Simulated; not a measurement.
# WSr2O6Mn, PBE +U: a self-consistent calculation at fixed positions

Program: an electronic-structure code (development build), plane waves with its own PAW datasets. The cell is a known structure type with other elements put in, at an estimated volume. It was generated, and needn't be a real material.

## Input

Lengths are in Å, energies in eV and positions fractional. Keys for the starting density, mixing and convergence are left out.

```yaml
crystal:
  lattice:
    - [0.0, 4.007088, 4.007088]
    - [4.007088, 0.0, 4.007088]
    - [4.007088, 4.007088, 0.0]
  atoms:
    - { symbol: W, position: [0.0, 0.0, 0.0] }
    - { symbol: Sr, position: [0.25, 0.25, 0.25] }
    - { symbol: Sr, position: [0.75, 0.75, 0.75] }
    - { symbol: O, position: [0.75, 0.25, 0.25] }
    - { symbol: O, position: [0.25, 0.75, 0.25] }
    - { symbol: O, position: [0.25, 0.75, 0.75] }
    - { symbol: O, position: [0.75, 0.25, 0.75] }
    - { symbol: O, position: [0.25, 0.25, 0.75] }
    - { symbol: O, position: [0.75, 0.75, 0.25] }
    - { symbol: Mn, position: [0.5, 0.5, 0.5] }
kpoints:
  mp_grid: { grid: [4, 4, 4], shift: [0.0, 0.0, 0.0] }
magnetization:
  spin_polarized: true
  magnetic_field: 134.06
scf:
  occupations: { method: fermi_dirac }
hamiltonian:
  pseudopotentials: { kind: paw }
  xc: pbe
  hubbard:
    projectors: all-electron-ortho-atomic
    sites:
      - { species: Mn, l: d, u_eff: 6.51 }
      - { species: W, l: d, u_eff: 2.21 }
basis:
  ecutwfc: 420
```

## Result

- Free energy: -24781.1865 eV per cell, -2478.1186 eV per atom (its zero depends on the PAW datasets)
- Energy extrapolated to zero smearing: -24781.1790 eV per cell
- Valence electrons: 85
- k-points at the start of the run: 36 (the crystal's symmetry wasn't imposed)
- Spin: collinear
- Total spin moment of the cell: about 5.0 μB

Electrons near each atom are the smooth valence density's integral over a sphere (radii in Å: W 1.40, Sr 1.40, O 0.95, Mn 1.40). The spheres may overlap, only waves up to 11 Å⁻¹ are summed, and the values aren't ionic charges. The spin moments are the program's own, from other spheres that don't overlap.

| Atom | Electrons | Spin moment, μB |
|---|---|---|
| W 1 | 12.85 | 0.09 |
| Sr 2 | 8.01 | 0.00 |
| Sr 3 | 8.01 | 0.00 |
| O 4 | 5.73 | 0.02 |
| O 5 | 5.73 | 0.02 |
| O 6 | 5.73 | 0.02 |
| O 7 | 5.73 | 0.02 |
| O 8 | 5.73 | 0.02 |
| O 9 | 5.73 | 0.02 |
| Mn 10 | 15.00 | 4.02 |

Long-wave Fourier components of the smooth valence density, as the integral over the cell of the density times exp(-iG·r), in electrons:

| h k l | d, Å | Re | Im |
|---|---|---|---|
| 0 0 1 | 4.627 | -2.40 | 0.00 |
| 0 1 0 | 4.627 | -2.40 | 0.00 |
| 1 0 0 | 4.627 | -2.40 | 0.00 |
| 1 1 1 | 4.627 | -2.40 | 0.00 |
| 0 1 1 | 4.007 | 19.2 | 0.00 |
| 1 0 1 | 4.007 | 19.2 | 0.00 |
| 1 1 0 | 4.007 | 19.2 | 0.00 |
| 0 1 -1 | 2.833 | 16.5 | 0.00 |
| 1 0 -1 | 2.833 | 16.5 | 0.00 |
| 1 1 2 | 2.833 | 16.5 | 0.00 |
| 1 2 1 | 2.833 | 16.5 | 0.00 |
| 1 -1 0 | 2.833 | 16.5 | 0.00 |
| 2 1 1 | 2.833 | 16.5 | 0.00 |
| 0 1 2 | 2.416 | -3.62 | 0.00 |

This state isn't known to be the ground state.
